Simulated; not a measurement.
# Li4Ir4Si4, PBE: a self-consistent calculation at fixed positions

Program: an electronic-structure code (development build), plane waves with its own PAW datasets. The cell is a known structure type with other elements put in, then strained and with its atoms displaced. It was generated, and needn't be a real material.

## Input

Lengths are in Å, energies in eV and positions fractional. Keys for the starting density, mixing and convergence are left out.

```yaml
crystal:
  lattice:
    - [-0.198608, 4.589709, 2.985854]
    - [0.038663, -4.952041, 3.528167]
    - [5.738733, 0.045527, -3.393863]
  atoms:
    - { symbol: Li, position: [0.499164, 0.501375, 0.006261] }
    - { symbol: Li, position: [0.99874, 0.491312, 0.49453] }
    - { symbol: Li, position: [0.001495, 0.501276, 0.994426] }
    - { symbol: Li, position: [0.000764, 0.994917, 0.492344] }
    - { symbol: Ir, position: [0.51265, 0.261715, 0.517083] }
    - { symbol: Ir, position: [0.249405, 0.996903, 0.990286] }
    - { symbol: Ir, position: [0.488727, 0.744546, 0.491465] }
    - { symbol: Ir, position: [0.762161, 0.005784, 0.011475] }
    - { symbol: Si, position: [0.201182, 0.29862, 0.2478] }
    - { symbol: Si, position: [0.557392, 0.954137, 0.249426] }
    - { symbol: Si, position: [0.7962, 0.693876, 0.746274] }
    - { symbol: Si, position: [0.44437, 0.051161, 0.747544] }
kpoints:
  mp_grid: { grid: [4, 4, 3], shift: [0.0, 0.0, 0.0] }
magnetization:
  spin_polarized: false
scf:
  occupations: { method: fermi_dirac }
  lower_state_search: "off"
hamiltonian:
  pseudopotentials: { kind: paw }
  xc: pbe
basis:
  ecutwfc: 420
```

## Result

- Free energy: -51107.1161 eV per cell, -4258.9263 eV per atom (its zero depends on the PAW datasets)
- Energy extrapolated to zero smearing: -51107.0700 eV per cell
- Valence electrons: 96
- k-points at the start of the run: 26
- Spin: not polarised

Electrons near each atom are the smooth valence density's integral over a sphere (radii in Å: Li 1.40, Ir 1.40, Si 1.40). The spheres may overlap, only waves up to 11 Å⁻¹ are summed, and the values aren't ionic charges.

| Atom | Electrons |
|---|---|
| Li 1 | 2.76 |
| Li 2 | 2.97 |
| Li 3 | 2.86 |
| Li 4 | 3.07 |
| Ir 5 | 16.56 |
| Ir 6 | 16.74 |
| Ir 7 | 16.51 |
| Ir 8 | 16.74 |
| Si 9 | 4.94 |
| Si 10 | 4.54 |
| Si 11 | 4.89 |
| Si 12 | 4.56 |

Long-wave Fourier components of the smooth valence density, as its integral over the cell times exp(-iG·r), in electrons:

| h k l | d, Å | Re | Im |
|---|---|---|---|
| 0 0 1 | 5.648 | -0.08 | 0.40 |
| 0 1 -1 | 5.088 | 25.8 | 0.10 |
| 0 1 0 | 5.029 | 24.9 | -0.34 |
| 1 0 -1 | 4.764 | 24.9 | 0.60 |
| 1 -1 0 | 4.744 | -0.14 | -0.06 |
| 1 0 0 | 4.521 | -23.9 | 0.08 |
| 1 -1 -1 | 3.731 | -7.20 | 0.23 |
| 1 -1 1 | 3.541 | 8.21 | -0.21 |
| 1 1 -1 | 3.238 | -1.22 | 0.27 |
| 0 1 -2 | 3.156 | 17.6 | 0.14 |
| 1 0 -2 | 3.133 | -17.2 | -1.65 |
| 0 1 1 | 3.114 | 18.0 | -0.48 |
| 1 0 1 | 2.930 | 16.4 | -0.81 |
| 1 -2 0 | 2.898 | 20.0 | 0.39 |

This state isn't known to be the ground state.
